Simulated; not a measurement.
# Pd3Cm, PBE: a self-consistent calculation at fixed positions

Program: an electronic-structure code (development build), plane waves with its own PAW datasets. The cell is disordered. It was generated, and needn't be a real material.

## Input

Lengths are in Å, energies in eV and positions fractional. Keys for the starting density, mixing and convergence are left out.

```yaml
crystal:
  lattice:
    - [4.213764, -0.383497, -0.651609]
    - [-0.659289, 3.875935, -0.376373]
    - [0.230696, 1.036192, 4.295758]
  atoms:
    - { symbol: Pd, position: [0.642188, 0.888964, 0.285228] }
    - { symbol: Pd, position: [0.176725, 0.352284, 0.231516] }
    - { symbol: Pd, position: [0.026805, 0.865835, 0.882472] }
    - { symbol: Cm, position: [0.596635, 0.283017, 0.733778] }
kpoints:
  mp_grid: { grid: [4, 5, 4], shift: [0.5, 0.0, 0.0] }
magnetization:
  spin_polarized: false
scf:
  occupations: { method: fermi_dirac }
  lower_state_search: "off"
hamiltonian:
  pseudopotentials: { kind: paw }
  xc: pbe
basis:
  ecutwfc: 420
```

## Result

- Free energy: -37109.3355 eV per cell, -9277.3339 eV per atom (its zero depends on the PAW datasets)
- Energy extrapolated to zero smearing: -37108.9948 eV per cell
- Valence electrons: 72
- k-points at the start of the run: 40
- Spin: not polarised

Electrons near each atom are the smooth valence density's integral over a sphere (radii in Å: Pd 1.40, Cm 1.40). The spheres may overlap, only waves up to 11 Å⁻¹ are summed, and the values aren't ionic charges.

| Atom | Electrons |
|---|---|
| Pd 1 | 17.50 |
| Pd 2 | 17.49 |
| Pd 3 | 17.56 |
| Cm 4 | 15.75 |

Long-wave Fourier components of the smooth valence density, as its integral over the cell times exp(-iG·r), in electrons:

| h k l | d, Å | Re | Im |
|---|---|---|---|
| 0 0 1 | 4.370 | 7.88 | -5.93 |
| 1 0 0 | 4.141 | 1.09 | 3.11 |
| 0 1 0 | 3.815 | 8.91 | -3.60 |
| 1 -1 0 | 3.188 | 8.23 | 3.31 |
| 1 0 -1 | 3.151 | 17.9 | -7.23 |
| 0 1 1 | 3.035 | 4.75 | 6.18 |
| 1 0 1 | 2.879 | 5.64 | -3.12 |
| 1 -1 -1 | 2.792 | -29.6 | -2.64 |
| 0 1 -1 | 2.736 | 1.68 | 2.84 |
| 1 1 0 | 2.535 | -6.08 | 15.4 |
| 1 -1 1 | 2.403 | 34.0 | -10.1 |
| 1 1 1 | 2.206 | 0.45 | 28.8 |
| 0 0 2 | 2.185 | -21.1 | 8.76 |
| 1 1 -1 | 2.179 | 9.88 | -21.9 |

This state isn't known to be the ground state.
